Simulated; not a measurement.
# DyRu2Si2, PBE +U: a self-consistent calculation at fixed positions

Program: an electronic-structure code (development build), plane waves with its own PAW datasets. The cell matches entry 1527149 of the Crystallography Open Database, at 0.984 times its volume per atom.

## Input

Lengths are in Å, energies in eV and positions fractional. Keys for the starting density, mixing and convergence are left out.

```yaml
crystal:
  lattice:
    - [-2.05467589, 2.05467589, 4.67536998]
    - [2.05467589, -2.05467589, 4.67536998]
    - [2.05467589, 2.05467589, -4.67536998]
  atoms:
    - { symbol: Dy, position: [0.0, 0.0, 0.0] }
    - { symbol: Ru, position: [0.75, 0.25, 0.5] }
    - { symbol: Ru, position: [0.25, 0.75, 0.5] }
    - { symbol: Si, position: [0.354, 0.354, 0.0] }
    - { symbol: Si, position: [0.646, 0.646, 0.0] }
kpoints:
  mp_grid: { grid: [5, 5, 6], shift: [0.0, 0.0, 0.0] }
magnetization:
  spin_polarized: true
scf:
  occupations: { method: fermi_dirac, width: 0.0122 }
hamiltonian:
  pseudopotentials: { kind: paw }
  xc: pbe
  hubbard:
    projectors: all-electron-ortho-atomic
    sites:
      - { species: Dy, l: f, u: 4.58, j: 0.41 }
      - { species: Ru, l: d, u: 1.95, j: 0.57 }
basis:
  ecutwfc: 420
```

## Result

- Free energy: -23635.3268 eV per cell, -4727.0654 eV per atom (its zero depends on the PAW datasets)
- Energy extrapolated to zero smearing: -23635.3264 eV per cell
- Valence electrons: 60
- k-points at the start of the run: 76 (the crystal's symmetry wasn't imposed)
- Spin: collinear
- Total spin moment of the cell: about 5.1 μB

Electrons near each atom are the smooth valence density's integral over a sphere (radii in Å: Dy 1.40, Ru 1.40, Si 1.40). The spheres may overlap, only waves up to 11 Å⁻¹ are summed, and the values aren't ionic charges. The spin moments are the program's own, from other spheres that don't overlap.

| Atom | Electrons | Spin moment, μB |
|---|---|---|
| Dy 1 | 17.72 | 5.04 |
| Ru 2 | 15.82 | 0.00 |
| Ru 3 | 15.82 | 0.00 |
| Si 4 | 4.32 | 0.00 |
| Si 5 | 4.32 | 0.00 |

Long-wave Fourier components of the smooth valence density, as its integral over the cell times exp(-iG·r), in electrons:

| h k l | d, Å | Re | Im |
|---|---|---|---|
| 1 1 -1 | 4.675 | -11.2 | 0.00 |
| 0 1 0 | 3.762 | 12.2 | 0.00 |
| 0 1 -1 | 3.762 | 12.2 | 0.00 |
| 1 0 0 | 3.762 | 12.2 | 0.00 |
| 1 0 -1 | 3.762 | 12.2 | 0.00 |
| 0 0 1 | 2.906 | -4.74 | 0.00 |
| 1 -1 0 | 2.906 | -4.73 | 0.00 |
| 1 2 -2 | 2.483 | 11.7 | 0.00 |
| 1 2 -1 | 2.483 | 11.7 | 0.00 |
| 2 1 -2 | 2.483 | 11.7 | 0.00 |
| 2 1 -1 | 2.483 | 11.7 | 0.00 |
| 0 2 -1 | 2.468 | 26.0 | 0.00 |
| 1 1 0 | 2.468 | 26.0 | 0.00 |
| 1 1 -2 | 2.468 | 26.0 | 0.00 |

This state isn't known to be the ground state. An open f shell has many self-consistent states, and a run often ends in a higher one.
